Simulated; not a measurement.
# Be2, r2SCAN: a self-consistent calculation at fixed positions

Program: an electronic-structure code (development build), plane waves with its own PAW datasets. The cell is strained, with displaced atoms. It was generated, and needn't be a real material.

## Input

Lengths are in Å, energies in eV and positions fractional. Keys for the starting density, mixing and convergence are left out.

```yaml
crystal:
  lattice:
    - [2.344816, 0.062508, 0.013263]
    - [-1.118275, 1.980856, 0.040947]
    - [0.020801, 0.086164, 3.710826]
  atoms:
    - { symbol: Be, position: [0.140186, 0.492867, 0.237388] }
    - { symbol: Be, position: [0.695655, 0.381407, 0.715222] }
kpoints:
  mp_grid: { grid: [8, 9, 5], shift: [0.5, 0.0, 0.0] }
magnetization:
  spin_polarized: false
scf:
  occupations: { method: fermi_dirac }
  lower_state_search: "off"
hamiltonian:
  pseudopotentials: { kind: paw }
  xc: r2scan
basis:
  ecutwfc: 500
```

## Result

- Free energy: -186.1979 eV per cell, -93.0990 eV per atom (its zero depends on the PAW datasets)
- Energy extrapolated to zero smearing: -186.1933 eV per cell
- Valence electrons: 4
- k-points at the start of the run: 180
- Spin: not polarised

Electrons near each atom are the smooth valence density's integral over a sphere (radii in Å: Be 1.31). The spheres may overlap, only waves up to 11 Å⁻¹ are summed, and the values aren't ionic charges.

| Atom | Electrons |
|---|---|
| Be 1 | 2.18 |
| Be 2 | 2.18 |

Long-wave Fourier components of the smooth valence density, as its integral over the cell times exp(-iG·r), in electrons:

| h k l | d, Å | Re | Im |
|---|---|---|---|
| 0 0 1 | 3.708 | -0.14 | -0.02 |
| 1 0 0 | 2.072 | 0.02 | 0.01 |
| 0 1 0 | 2.008 | -0.11 | -0.05 |
| 1 -1 0 | 1.978 | -0.04 | 0.00 |
| 0 0 2 | 1.854 | 0.08 | 0.03 |
| 1 0 1 | 1.834 | 0.06 | 0.05 |
| 0 1 1 | 1.801 | -0.02 | -0.01 |
| 1 0 -1 | 1.784 | -0.10 | -0.04 |
| 1 -1 -1 | 1.756 | 0.12 | 0.00 |
| 1 -1 1 | 1.734 | -0.10 | -0.03 |
| 0 1 -1 | 1.733 | 0.06 | 0.01 |
| 0 1 2 | 1.395 | -0.06 | -0.05 |
| 1 -1 -2 | 1.363 | -0.06 | 0.01 |
| 1 0 -2 | 1.360 | 0.03 | 0.01 |

This state isn't known to be the ground state.
